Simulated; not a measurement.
# P2Li2Cr2, r2SCAN: a self-consistent calculation at fixed positions

Program: an electronic-structure code (development build), plane waves with its own PAW datasets. The cell is a known structure type with other elements put in, then strained and with its atoms displaced. It was generated, and needn't be a real material.

## Input

Lengths are in Å, energies in eV and positions fractional. Keys for the starting density, mixing and convergence are left out.

```yaml
crystal:
  lattice:
    - [3.866933, -0.033266, -0.014433]
    - [-0.033266, 3.760728, -0.011307]
    - [-0.023942, -0.018756, 6.337207]
  atoms:
    - { symbol: P, position: [0.982353, 0.486372, 0.779209] }
    - { symbol: P, position: [0.500401, 0.996136, 0.218987] }
    - { symbol: Li, position: [0.00755, 0.514368, 0.351609] }
    - { symbol: Li, position: [0.514013, 0.997253, 0.653815] }
    - { symbol: Cr, position: [0.983497, 0.969753, 0.983317] }
    - { symbol: Cr, position: [0.526551, 0.527665, 0.987199] }
kpoints:
  mp_grid: { grid: [5, 5, 3], shift: [0.0, 0.5, 0.0] }
magnetization:
  spin_polarized: false
scf:
  occupations: { method: gaussian, width: 0.03 }
  lower_state_search: "off"
hamiltonian:
  pseudopotentials: { kind: paw }
  xc: r2scan
basis:
  ecutwfc: 500
```

## Result

- Free energy: -8696.2024 eV per cell, -1449.3671 eV per atom (its zero depends on the PAW datasets)
- Energy extrapolated to zero smearing: -8696.2010 eV per cell
- Valence electrons: 44
- k-points at the start of the run: 38
- Spin: not polarised

Electrons near each atom are the smooth valence density's integral over a sphere (radii in Å: P 1.39, Li 1.40, Cr 1.40). The spheres may overlap, only waves up to 11 Å⁻¹ are summed, and the values aren't ionic charges.

| Atom | Electrons |
|---|---|
| P 1 | 5.00 |
| P 2 | 4.74 |
| Li 3 | 2.61 |
| Li 4 | 2.70 |
| Cr 5 | 13.81 |
| Cr 6 | 13.82 |

Long-wave Fourier components of the smooth valence density, as its integral over the cell times exp(-iG·r), in electrons:

| h k l | d, Å | Re | Im |
|---|---|---|---|
| 0 0 1 | 6.337 | 23.7 | 2.40 |
| 1 0 0 | 3.866 | 0.07 | 3.39 |
| 0 1 0 | 3.760 | -0.01 | 3.98 |
| 1 0 -1 | 3.312 | 0.70 | 1.32 |
| 1 0 1 | 3.289 | -0.71 | 4.07 |
| 0 1 -1 | 3.242 | 0.00 | 4.24 |
| 0 1 1 | 3.225 | 0.01 | 2.73 |
| 0 0 2 | 3.168 | 14.1 | 3.60 |
| 1 -1 0 | 2.720 | 11.1 | -0.59 |
| 1 1 0 | 2.672 | 10.2 | -0.35 |
| 1 -1 -1 | 2.500 | 17.8 | -2.17 |
| 1 -1 1 | 2.498 | 17.7 | 0.76 |
| 1 1 -1 | 2.471 | 16.6 | -2.00 |
| 1 0 -2 | 2.460 | 0.34 | -2.22 |

This state isn't known to be the ground state.
